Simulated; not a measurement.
# In4Tl4S8Ni, a composed functional +U: a self-consistent calculation at fixed positions

Program: an electronic-structure code (development build), plane waves with its own PAW datasets. The cell is a crystal's, with a point defect. It was generated, and needn't be a real material.

## Input

Lengths are in Å, energies in eV and positions fractional. Keys for the starting density, mixing and convergence are left out.

```yaml
crystal:
  lattice:
    - [0.914785, -5.784109, 3.340487]
    - [1.810708, -3.624519, -6.840933]
    - [7.066812, 3.930303, 0.130718]
  atoms:
    - { symbol: In, position: [0.503367, 0.032351, 0.523699] }
    - { symbol: In, position: [0.502032, 0.474335, 0.485744] }
    - { symbol: In, position: [0.002981, 0.254264, 0.512184] }
    - { symbol: In, position: [0.992719, 0.729715, 0.477481] }
    - { symbol: Tl, position: [0.0461, 0.968748, 0.026377] }
    - { symbol: Tl, position: [0.019148, 0.501508, 0.986936] }
    - { symbol: Tl, position: [0.532241, 0.253664, 0.99466] }
    - { symbol: Tl, position: [0.536298, 0.748082, 0.988001] }
    - { symbol: S, position: [0.697878, 0.24841, 0.680825] }
    - { symbol: S, position: [0.72175, 0.781179, 0.726782] }
    - { symbol: S, position: [0.216322, 0.977313, 0.681935] }
    - { symbol: S, position: [0.218047, 0.488407, 0.694075] }
    - { symbol: S, position: [0.758754, 0.993166, 0.300774] }
    - { symbol: S, position: [0.730743, 0.492631, 0.308166] }
    - { symbol: S, position: [0.26162, 0.256034, 0.302831] }
    - { symbol: S, position: [0.309668, 0.78762, 0.297441] }
    - { symbol: Ni, position: [0.581869, 0.717181, 0.332612] }
kpoints:
  mp_grid: { grid: [3, 3, 3], shift: [0.5, 0.0, 0.5] }
magnetization:
  spin_polarized: false
scf:
  occupations: { method: fermi_dirac }
  lower_state_search: "off"
hamiltonian:
  pseudopotentials: { kind: paw }
  xc: { exchange: { rpbe: 0.18, pbe: 0.82 }, correlation: vwn5 }
  hubbard:
    projectors: all-electron-ortho-atomic
    sites: [{ species: Ni, l: d, u_eff: 2.0 }]
basis:
  ecutwfc: 420
```

## Result

- Free energy: -82029.7023 eV per cell, -4825.2766 eV per atom (its zero depends on the PAW datasets)
- Energy extrapolated to zero smearing: -82029.6842 eV per cell
- Valence electrons: 170
- k-points at the start of the run: 14
- Spin: not polarised

Electrons near each atom are the smooth valence density's integral over a sphere (radii in Å: In 1.40, Tl 1.40, S 1.32, Ni 1.38). The spheres may overlap, only waves up to 11 Å⁻¹ are summed, and the values aren't ionic charges.

| Atom | Electrons |
|---|---|
| In 1 | 11.49 |
| In 2 | 11.54 |
| In 3 | 11.31 |
| In 4 | 11.31 |
| Tl 5 | 11.21 |
| Tl 6 | 11.16 |
| Tl 7 | 11.17 |
| Tl 8 | 11.25 |
| S 9 | 5.50 |
| S 10 | 5.27 |
| S 11 | 5.28 |
| S 12 | 5.31 |
| S 13 | 5.30 |
| S 14 | 5.62 |
| S 15 | 5.35 |
| S 16 | 5.83 |
| Ni 17 | 18.61 |

Eigenvalues of the Hubbard occupation matrices (for one spin):

- Ni 17 3d: 0.81 0.88 0.93 0.94 0.96

Long-wave Fourier components of the smooth valence density, as its integral over the cell times exp(-iG·r), in electrons:

| h k l | d, Å | Re | Im |
|---|---|---|---|
| 0 1 0 | 7.944 | -3.81 | 15.1 |
| 0 0 1 | 7.733 | -23.0 | -14.8 |
| 1 0 0 | 6.450 | -17.7 | 9.34 |
| 1 0 -1 | 5.862 | 1.23 | -15.0 |
| 0 1 -1 | 5.654 | -13.3 | -3.33 |
| 0 1 1 | 5.435 | 17.7 | 2.33 |
| 1 -1 0 | 5.046 | 9.90 | 5.57 |
| 1 1 0 | 4.970 | -6.70 | -11.7 |
| 1 1 -1 | 4.753 | 17.7 | 5.60 |
| 1 -1 -1 | 4.682 | -11.3 | 8.74 |
| 1 0 1 | 4.368 | 13.4 | 6.99 |
| 0 2 0 | 3.972 | -15.0 | 0.47 |
| 1 -1 1 | 3.882 | 2.97 | -18.1 |
| 0 0 2 | 3.866 | 37.8 | 13.5 |

This state isn't known to be the ground state.
